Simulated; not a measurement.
# Cm2Cl6, PBE +U: a self-consistent calculation at fixed positions

Program: an electronic-structure code (development build), plane waves with its own PAW datasets. The cell is strained, with displaced atoms. It was generated, and needn't be a real material.

## Input

Lengths are in Å, energies in eV and positions fractional. Keys for the starting density, mixing and convergence are left out.

```yaml
crystal:
  lattice:
    - [3.675499, 6.787076, 0.080857]
    - [-3.72691, 6.816758, 0.025935]
    - [0.031169, 0.034991, 4.112726]
  atoms:
    - { symbol: Cm, position: [0.335605, 0.29651, 0.215287] }
    - { symbol: Cm, position: [0.693281, 0.653601, 0.685853] }
    - { symbol: Cl, position: [0.414752, 0.900834, 0.300336] }
    - { symbol: Cl, position: [0.097187, 0.282326, 0.713216] }
    - { symbol: Cl, position: [0.70754, 0.372, 0.306509] }
    - { symbol: Cl, position: [0.604945, 0.063417, 0.706815] }
    - { symbol: Cl, position: [0.902145, 0.681049, 0.270502] }
    - { symbol: Cl, position: [0.262687, 0.646711, 0.728038] }
kpoints:
  mp_grid: { grid: [3, 3, 5], shift: [0.0, 0.0, 0.5] }
magnetization:
  spin_polarized: true
scf:
  occupations: { method: fermi_dirac }
hamiltonian:
  pseudopotentials: { kind: paw }
  xc: pbe
  hubbard:
    projectors: all-electron-ortho-atomic
    sites: [{ species: Cm, l: f, u_eff: 4.74 }]
basis:
  ecutwfc: 420
```

## Result

- Free energy: -38880.5324 eV per cell, -4860.0665 eV per atom (its zero depends on the PAW datasets)
- Energy extrapolated to zero smearing: -38880.5324 eV per cell
- Valence electrons: 78
- k-points at the start of the run: 23
- Spin: collinear
- Total spin moment of the cell: about 14.0 μB

Electrons near each atom are the smooth valence density's integral over a sphere (radii in Å: Cm 1.40, Cl 1.28). The spheres may overlap, only waves up to 11 Å⁻¹ are summed, and the values aren't ionic charges. The spin moments are the program's own, from other spheres that don't overlap.

| Atom | Electrons | Spin moment, μB |
|---|---|---|
| Cm 1 | 15.15 | 6.76 |
| Cm 2 | 15.37 | 6.47 |
| Cl 3 | 6.33 | -0.01 |
| Cl 4 | 6.28 | -0.02 |
| Cl 5 | 6.24 | -0.02 |
| Cl 6 | 6.30 | -0.01 |
| Cl 7 | 6.36 | -0.01 |
| Cl 8 | 6.17 | -0.02 |

Long-wave Fourier components of the smooth valence density, as its integral over the cell times exp(-iG·r), in electrons:

| h k l | d, Å | Re | Im |
|---|---|---|---|
| 1 1 0 | 6.801 | -23.6 | -2.35 |
| 0 1 0 | 6.523 | -14.1 | -0.73 |
| 1 0 0 | 6.480 | -15.1 | 1.61 |
| 0 0 1 | 4.112 | -9.20 | -0.38 |
| 1 2 0 | 3.880 | 11.1 | 4.71 |
| 2 1 0 | 3.853 | 15.8 | -1.26 |
| 1 -1 0 | 3.701 | 10.3 | -5.19 |
| 1 1 1 | 3.545 | 10.9 | 8.12 |
| 1 0 1 | 3.505 | -8.64 | -3.88 |
| 1 1 -1 | 3.494 | -8.04 | 4.56 |
| 0 1 -1 | 3.487 | 14.3 | -4.03 |
| 0 1 1 | 3.470 | -11.2 | -6.07 |
| 1 0 -1 | 3.439 | 11.6 | -9.42 |
| 2 2 0 | 3.401 | -3.03 | -0.19 |

This state isn't known to be the ground state. An open f shell has many self-consistent states, and a run often ends in a higher one.
